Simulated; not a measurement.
# Si4Eu2Au4, PBE +U: a self-consistent calculation at fixed positions

Program: an electronic-structure code (development build), plane waves with its own PAW datasets. The cell matches entry 1510397 of the Crystallography Open Database, at 1.044 times its volume per atom.

## Input

Lengths are in Å, energies in eV and positions fractional. Keys for the starting density, mixing and convergence are left out.

```yaml
crystal:
  lattice:
    - [0.0, 0.0, 10.26984994]
    - [4.42571482, 0.0, 0.0]
    - [0.0, 4.42571482, 0.0]
  atoms:
    - { symbol: Si, position: [0.38, 0.0, 0.0], spin: 0.0 }
    - { symbol: Si, position: [0.88, 0.5, 0.5], spin: 0.0 }
    - { symbol: Si, position: [0.12, 0.5, 0.5], spin: 0.0 }
    - { symbol: Si, position: [0.62, 0.0, 0.0], spin: 0.0 }
    - { symbol: Eu, position: [0.0, 0.0, 0.0], spin: 7.0 }
    - { symbol: Eu, position: [0.5, 0.5, 0.5], spin: -7.0 }
    - { symbol: Au, position: [0.25, 0.0, 0.5], spin: 0.0 }
    - { symbol: Au, position: [0.75, 0.5, 0.0], spin: 0.0 }
    - { symbol: Au, position: [0.25, 0.5, 0.0], spin: 0.0 }
    - { symbol: Au, position: [0.75, 0.0, 0.5], spin: 0.0 }
kpoints:
  mp_grid: { grid: [2, 4, 4], shift: [0.0, 0.0, 0.0] }
magnetization:
  spin_polarized: true
scf:
  occupations: { method: gaussian, width: 0.1127 }
hamiltonian:
  pseudopotentials: { kind: paw }
  xc: pbe
  hubbard:
    projectors: all-electron-ortho-atomic
    sites: [{ species: Eu, l: f, u_eff: 6.69 }]
basis:
  ecutwfc: 420
```

## Result

- Free energy: -72678.1848 eV per cell, -7267.8185 eV per atom (its zero depends on the PAW datasets)
- Energy extrapolated to zero smearing: -72678.1775 eV per cell
- Valence electrons: 126
- k-points at the start of the run: 12
- Spin: collinear
- Total spin moment of the cell: about 0.0 μB

Electrons near each atom are the smooth valence density's integral over a sphere (radii in Å: Si 1.40, Eu 1.40, Au 1.40). The spheres may overlap, only waves up to 11 Å⁻¹ are summed, and the values aren't ionic charges. The spin moments are the program's own, from other spheres that don't overlap.

| Atom | Electrons | Spin moment, μB |
|---|---|---|
| Si 1 | 3.40 | 0.01 |
| Si 2 | 3.40 | -0.01 |
| Si 3 | 3.40 | -0.01 |
| Si 4 | 3.40 | 0.01 |
| Eu 5 | 14.86 | 6.94 |
| Eu 6 | 14.86 | -6.94 |
| Au 7 | 17.96 | 0.00 |
| Au 8 | 17.96 | 0.00 |
| Au 9 | 17.96 | 0.00 |
| Au 10 | 17.96 | 0.00 |

Long-wave Fourier components of the smooth valence density, as its integral over the cell times exp(-iG·r), in electrons:

| h k l | d, Å | Re | Im |
|---|---|---|---|
| 2 0 0 | 5.135 | -35.8 | 0.00 |
| 1 0 1 | 4.064 | 18.5 | 0.00 |
| 1 0 -1 | 4.064 | 18.5 | 0.00 |
| 1 1 0 | 4.064 | 18.5 | 0.00 |
| 1 -1 0 | 4.064 | 18.5 | 0.00 |
| 0 1 1 | 3.130 | -23.6 | 0.00 |
| 0 1 -1 | 3.130 | -23.6 | 0.00 |
| 3 0 1 | 2.708 | 19.6 | 0.00 |
| 3 0 -1 | 2.708 | 19.6 | 0.00 |
| 3 1 0 | 2.708 | 19.6 | 0.00 |
| 3 -1 0 | 2.708 | 19.6 | 0.00 |
| 2 1 1 | 2.672 | 59.5 | 0.00 |
| 2 1 -1 | 2.672 | 59.5 | 0.00 |
| 2 -1 1 | 2.672 | 59.5 | 0.00 |

This state isn't known to be the ground state.
